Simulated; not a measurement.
# Mn4Ge4Y4, PBE: a self-consistent calculation at fixed positions

Program: an electronic-structure code (development build), plane waves with its own PAW datasets. The cell is strained, with displaced atoms. It was generated, and needn't be a real material.

## Input

Lengths are in Å, energies in eV and positions fractional. Keys for the starting density, mixing and convergence are left out.

```yaml
crystal:
  lattice:
    - [7.196255, 0.186321, -0.147857]
    - [0.10865, 3.978, -0.007425]
    - [-0.171517, -0.014771, 8.083954]
  atoms:
    - { symbol: Mn, position: [0.155597, 0.244473, 0.051551] }
    - { symbol: Mn, position: [0.345489, 0.744192, 0.556616] }
    - { symbol: Mn, position: [0.645846, 0.247831, 0.442466] }
    - { symbol: Mn, position: [0.855693, 0.740206, 0.949536] }
    - { symbol: Ge, position: [0.263497, 0.259406, 0.371424] }
    - { symbol: Ge, position: [0.230433, 0.758513, 0.87513] }
    - { symbol: Ge, position: [0.76795, 0.252999, 0.124166] }
    - { symbol: Ge, position: [0.731898, 0.749306, 0.632634] }
    - { symbol: "Y", position: [0.024555, 0.245571, 0.685061] }
    - { symbol: "Y", position: [0.474081, 0.73641, 0.172597] }
    - { symbol: "Y", position: [0.532615, 0.253364, 0.815489] }
    - { symbol: "Y", position: [0.975121, 0.755058, 0.315587] }
kpoints:
  mp_grid: { grid: [3, 5, 3], shift: [0.0, 0.0, 0.5] }
magnetization:
  spin_polarized: false
scf:
  occupations: { method: fermi_dirac, width: 0.0289 }
  lower_state_search: "off"
hamiltonian:
  pseudopotentials: { kind: paw }
  xc: pbe
basis:
  ecutwfc: 420
```

## Result

- Free energy: -48172.7421 eV per cell, -4014.3952 eV per atom (its zero depends on the PAW datasets)
- Energy extrapolated to zero smearing: -48172.7071 eV per cell
- Valence electrons: 160
- k-points at the start of the run: 23
- Spin: not polarised

Electrons near each atom are the smooth valence density's integral over a sphere (radii in Å: Mn 1.40, Ge 1.40, Y 1.40). The spheres may overlap, only waves up to 11 Å⁻¹ are summed, and the values aren't ionic charges.

| Atom | Electrons |
|---|---|
| Mn 1 | 14.39 |
| Mn 2 | 14.33 |
| Mn 3 | 14.30 |
| Mn 4 | 14.38 |
| Ge 5 | 13.13 |
| Ge 6 | 13.17 |
| Ge 7 | 13.15 |
| Ge 8 | 13.13 |
| Y 9 | 8.93 |
| Y 10 | 8.93 |
| Y 11 | 8.92 |
| Y 12 | 8.92 |

Long-wave Fourier components of the smooth valence density, as the integral over the cell of the density times exp(-iG·r), in electrons:

| h k l | d, Å | Re | Im |
|---|---|---|---|
| 0 0 1 | 8.079 | 1.77 | 0.44 |
| 1 0 0 | 7.184 | 0.61 | -0.64 |
| 1 0 -1 | 5.483 | 19.5 | 0.20 |
| 1 0 1 | 5.261 | 18.9 | 0.31 |
| 0 0 2 | 4.039 | 18.0 | -0.61 |
| 0 1 0 | 3.974 | -1.24 | -0.05 |
| 2 0 0 | 3.592 | -32.1 | -1.19 |
| 1 0 -2 | 3.585 | -15.7 | -2.41 |
| 0 1 -1 | 3.569 | 23.2 | -0.23 |
| 0 1 1 | 3.563 | -22.7 | 1.27 |
| 1 1 0 | 3.558 | 1.43 | 0.40 |
| 1 0 2 | 3.460 | 15.6 | -0.40 |
| 1 -1 0 | 3.402 | 0.68 | -1.45 |
| 2 0 -1 | 3.334 | 0.21 | 0.92 |

This state isn't known to be the ground state. Spin polarisation was switched off, and a magnetic state may lie much lower.
